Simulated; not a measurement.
# Co2VGa, r2SCAN: a self-consistent calculation at fixed positions

Program: an electronic-structure code (development build), plane waves with its own PAW datasets. The cell is strained, with displaced atoms. It was generated, and needn't be a real material.

## Input

Lengths are in Å, energies in eV and positions fractional. Keys for the starting density, mixing and convergence are left out.

```yaml
crystal:
  lattice:
    - [-0.005674, 2.865907, 2.844437]
    - [2.878519, -0.013895, 2.852658]
    - [2.87828, 2.873889, -0.013656]
  atoms:
    - { symbol: Co, position: [0.256971, 0.21822, 0.270829] }
    - { symbol: Co, position: [0.783397, 0.751278, 0.72035] }
    - { symbol: V, position: [0.515707, 0.529607, 0.445019] }
    - { symbol: Ga, position: [0.974815, 0.99773, 0.038897] }
kpoints:
  mp_grid: { grid: [5, 5, 5], shift: [0.0, 0.5, 0.5] }
magnetization:
  spin_polarized: false
scf:
  occupations: { method: fermi_dirac }
  lower_state_search: "off"
hamiltonian:
  pseudopotentials: { kind: paw }
  xc: r2scan
basis:
  ecutwfc: 500
```

## Result

- Free energy: -16970.7437 eV per cell, -4242.6859 eV per atom (its zero depends on the PAW datasets)
- Energy extrapolated to zero smearing: -16970.6578 eV per cell
- Valence electrons: 60
- k-points at the start of the run: 63
- Spin: not polarised

Electrons near each atom are the smooth valence density's integral over a sphere (radii in Å: Co 1.39, V 1.40, Ga 1.40). The spheres may overlap, only waves up to 11 Å⁻¹ are summed, and the values aren't ionic charges.

| Atom | Electrons |
|---|---|
| Co 1 | 17.08 |
| Co 2 | 17.09 |
| V 3 | 12.53 |
| Ga 4 | 12.65 |

Long-wave Fourier components of the smooth valence density, as the integral over the cell of the density times exp(-iG·r), in electrons:

| h k l | d, Å | Re | Im |
|---|---|---|---|
| 0 1 0 | 3.324 | 3.61 | 2.07 |
| 0 0 1 | 3.324 | -3.30 | -5.50 |
| 1 0 0 | 3.311 | 2.81 | 2.12 |
| 1 1 1 | 3.302 | -0.07 | -1.24 |
| 0 1 1 | 2.881 | -7.92 | -3.82 |
| 1 0 1 | 2.877 | -7.89 | 3.69 |
| 1 1 0 | 2.855 | -7.80 | 0.01 |
| 1 -1 0 | 2.038 | 31.6 | -2.78 |
| 0 1 -1 | 2.034 | 30.4 | 0.17 |
| 1 1 2 | 2.034 | 31.2 | 0.57 |
| 1 0 -1 | 2.030 | 30.2 | -2.62 |
| 1 2 1 | 2.026 | 31.7 | 0.66 |
| 2 1 1 | 2.019 | 31.6 | -2.10 |
| 1 -1 1 | 1.738 | -1.05 | -2.02 |

This state isn't known to be the ground state. Spin polarisation was switched off, and a magnetic state may lie much lower.
